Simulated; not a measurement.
# Pd2Tl4, a composed functional: a self-consistent calculation at fixed positions

Program: an electronic-structure code (development build), plane waves with its own PAW datasets. The cell is strained, with displaced atoms. It was generated, and needn't be a real material.

## Input

Lengths are in Å, energies in eV and positions fractional. Keys for the starting density, mixing and convergence are left out.

```yaml
crystal:
  lattice:
    - [-3.409719, 3.383463, 2.962758]
    - [3.306207, -3.466108, 2.938392]
    - [3.424196, 3.480585, -3.059263]
  atoms:
    - { symbol: Pd, position: [0.292699, 0.23368, 0.015761] }
    - { symbol: Pd, position: [0.794244, 0.749105, 0.051442] }
    - { symbol: Tl, position: [0.67228, 0.1845, 0.818702] }
    - { symbol: Tl, position: [0.201835, 0.418378, 0.530082] }
    - { symbol: Tl, position: [0.323692, 0.908277, 0.166411] }
    - { symbol: Tl, position: [0.812812, 0.71306, 0.561396] }
kpoints:
  mp_grid: { grid: [4, 4, 4], shift: [0.5, 0.5, 0.0] }
magnetization:
  spin_polarized: false
scf:
  occupations: { method: fermi_dirac, width: 0.0504 }
  lower_state_search: "off"
hamiltonian:
  pseudopotentials: { kind: paw }
  xc: { exchange: r2scan, correlation: pbe }
basis:
  ecutwfc: 500
```

## Result

- Free energy: -59797.1522 eV per cell, -9966.1920 eV per atom (its zero depends on the PAW datasets)
- Energy extrapolated to zero smearing: -59797.1442 eV per cell
- Valence electrons: 88
- k-points at the start of the run: 32
- Spin: not polarised

Electrons near each atom are the smooth valence density's integral over a sphere (radii in Å: Pd 1.40, Tl 1.40). The spheres may overlap, only waves up to 11 Å⁻¹ are summed, and the values aren't ionic charges.

| Atom | Electrons |
|---|---|
| Pd 1 | 17.54 |
| Pd 2 | 17.37 |
| Tl 3 | 11.31 |
| Tl 4 | 11.26 |
| Tl 5 | 11.55 |
| Tl 6 | 11.36 |

Long-wave Fourier components of the smooth valence density, as its integral over the cell times exp(-iG·r), in electrons:

| h k l | d, Å | Re | Im |
|---|---|---|---|
| 0 0 1 | 4.812 | 19.5 | -0.29 |
| 1 -1 0 | 4.795 | 20.2 | -11.6 |
| 0 1 -1 | 4.535 | 4.19 | 0.27 |
| 1 0 -1 | 4.514 | 3.29 | -1.32 |
| 1 0 0 | 4.412 | -2.05 | -0.42 |
| 0 1 0 | 4.359 | 2.69 | 1.14 |
| 1 -1 1 | 3.431 | 5.24 | -17.3 |
| 1 -1 -1 | 3.364 | 13.6 | -9.86 |
| 1 1 -1 | 2.948 | 2.08 | -6.30 |
| 0 1 -2 | 2.763 | -24.3 | 1.47 |
| 1 0 -2 | 2.741 | 9.35 | -0.74 |
| 1 -2 1 | 2.720 | 12.1 | 7.17 |
| 2 -1 -1 | 2.707 | -21.3 | -7.83 |
| 2 -1 0 | 2.701 | 13.5 | 5.16 |

This state isn't known to be the ground state.
